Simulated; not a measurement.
# Pb2O6Cr2, LDA +U: a self-consistent calculation at fixed positions

Program: an electronic-structure code (development build), plane waves with its own PAW datasets. The cell is a known structure type with other elements put in, at an estimated volume. It was generated, and needn't be a real material.

## Input

Lengths are in Å, energies in eV and positions fractional. Keys for the starting density, mixing and convergence are left out.

```yaml
crystal:
  lattice:
    - [2.87858427, 2.88200531, -4.04077033]
    - [2.87858427, -2.88200531, 0.0]
    - [2.87858427, 2.88200531, 4.04077033]
  atoms:
    - { symbol: Pb, position: [0.0, 0.0, 0.0] }
    - { symbol: Pb, position: [0.5, 0.0, 0.5] }
    - { symbol: O, position: [0.491, 0.038, 0.991] }
    - { symbol: O, position: [0.991, 0.038, 0.491] }
    - { symbol: O, position: [0.231, 0.518, 0.731] }
    - { symbol: O, position: [0.731, 0.518, 0.231] }
    - { symbol: O, position: [0.24, 0.52, 0.24] }
    - { symbol: O, position: [0.74, 0.52, 0.74] }
    - { symbol: Cr, position: [0.4845, 0.531, 0.9845] }
    - { symbol: Cr, position: [0.9845, 0.531, 0.4845] }
kpoints:
  mp_grid: { grid: [3, 5, 3], shift: [0.0, 0.0, 0.0] }
magnetization:
  spin_polarized: true
scf:
  occupations: { method: fermi_dirac }
hamiltonian:
  pseudopotentials: { kind: paw }
  xc: lda
  hubbard:
    projectors: all-electron-ortho-atomic
    sites: [{ species: Cr, l: d, u_eff: 3.1 }, { species: O, l: p, u_eff: 0.0 }]
    v: [{ species: [Cr, O], l: [d, p], v: 0.71, r_cut: 2.411 }]
basis:
  ecutwfc: 420
```

## Result

- Free energy: -33176.5449 eV per cell, -3317.6545 eV per atom (its zero depends on the PAW datasets)
- Energy extrapolated to zero smearing: -33176.4545 eV per cell
- Valence electrons: 92
- k-points at the start of the run: 16
- Spin: collinear
- Total spin moment of the cell: about 4.0 μB

Electrons near each atom are the smooth valence density's integral over a sphere (radii in Å: Pb 1.40, O 0.95, Cr 1.40). The spheres may overlap, only waves up to 11 Å⁻¹ are summed, and the values aren't ionic charges. The spin moments are the program's own, from other spheres that don't overlap.

| Atom | Electrons | Spin moment, μB |
|---|---|---|
| Pb 1 | 11.71 | -0.01 |
| Pb 2 | 11.71 | -0.01 |
| O 3 | 5.54 | -0.14 |
| O 4 | 5.54 | -0.14 |
| O 5 | 5.54 | -0.15 |
| O 6 | 5.54 | -0.15 |
| O 7 | 5.54 | -0.16 |
| O 8 | 5.54 | -0.16 |
| Cr 9 | 13.67 | 2.07 |
| Cr 10 | 13.67 | 2.07 |

Long-wave Fourier components of the smooth valence density, as its integral over the cell times exp(-iG·r), in electrons:

| h k l | d, Å | Re | Im |
|---|---|---|---|
| 0 1 0 | 4.073 | -12.6 | 4.17 |
| 1 0 1 | 4.073 | -12.6 | -4.17 |
| 1 0 -1 | 4.041 | -12.9 | 0.00 |
| 1 -1 1 | 2.882 | 22.9 | 2.97 |
| 1 1 1 | 2.879 | 23.5 | 0.00 |
| 0 0 2 | 2.869 | 23.3 | 1.30 |
| 1 1 -1 | 2.869 | 23.2 | -1.30 |
| 1 -1 -1 | 2.869 | 23.2 | 1.30 |
| 2 0 0 | 2.869 | 23.3 | 1.30 |
| 0 1 -2 | 2.346 | 17.5 | -0.97 |
| 2 -1 0 | 2.346 | 17.5 | 0.97 |
| 0 1 2 | 2.345 | 17.3 | 0.00 |
| 2 1 0 | 2.345 | 17.3 | 0.00 |
| 0 2 0 | 2.037 | 38.4 | -10.7 |

This state isn't known to be the ground state.
